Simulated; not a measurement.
# S, PBE: a self-consistent calculation at fixed positions

Program: an electronic-structure code (development build), plane waves with its own PAW datasets. The system is an isolated atom, molecule or cluster in a periodic box.

## Input

Lengths are in Å, energies in eV and positions fractional. Keys for the starting density, mixing and convergence are left out.

```yaml
crystal:
  lattice:
    - [7.04176, 0.0, 0.0]
    - [0.0, 6.445017, 0.0]
    - [0.0, 0.0, 7.361684]
  atoms:
    - { symbol: S, position: [0.843666, 0.668902, 0.741564] }
kpoints:
  mp_grid: { grid: [1, 1, 1], shift: [0.0, 0.0, 0.0] }
magnetization:
  spin_polarized: false
scf:
  occupations: { method: fermi_dirac }
  lower_state_search: "off"
hamiltonian:
  pseudopotentials: { kind: paw }
  xc: pbe
basis:
  ecutwfc: 420
```

## Result

- Free energy: -898.3207 eV per cell, -898.3207 eV per atom (its zero depends on the PAW datasets)
- Energy extrapolated to zero smearing: -898.1297 eV per cell
- Valence electrons: 6
- k-points at the start of the run: 1
- Spin: not polarised

Electrons near each atom are the smooth valence density's integral over a sphere (radii in Å: S 1.32). The spheres may overlap, only waves up to 11 Å⁻¹ are summed, and the values aren't ionic charges.

| Atom | Electrons |
|---|---|
| S 1 | 4.70 |

Long-wave Fourier components of the smooth valence density, as its integral over the cell times exp(-iG·r), in electrons:

| h k l | d, Å | Re | Im |
|---|---|---|---|
| 0 0 1 | 7.362 | -0.27 | 5.14 |
| 1 0 0 | 7.042 | 2.82 | 4.23 |
| 0 1 0 | 6.445 | -2.40 | 4.30 |
| 1 0 1 | 5.089 | -3.76 | 2.23 |
| 1 0 -1 | 5.089 | 3.50 | -2.62 |
| 0 1 1 | 4.849 | -3.59 | -2.26 |
| 0 1 -1 | 4.849 | 3.81 | 1.87 |
| 1 1 0 | 4.754 | -4.18 | 0.33 |
| 1 -1 0 | 4.754 | 1.91 | -3.73 |
| 1 1 1 | 3.994 | -0.09 | -3.62 |
| 1 1 -1 | 3.994 | 0.48 | 3.59 |
| 1 -1 1 | 3.994 | 3.13 | 1.82 |
| 1 -1 -1 | 3.994 | -3.31 | -1.48 |
| 0 0 2 | 3.681 | -3.29 | -0.35 |

This state isn't known to be the ground state.
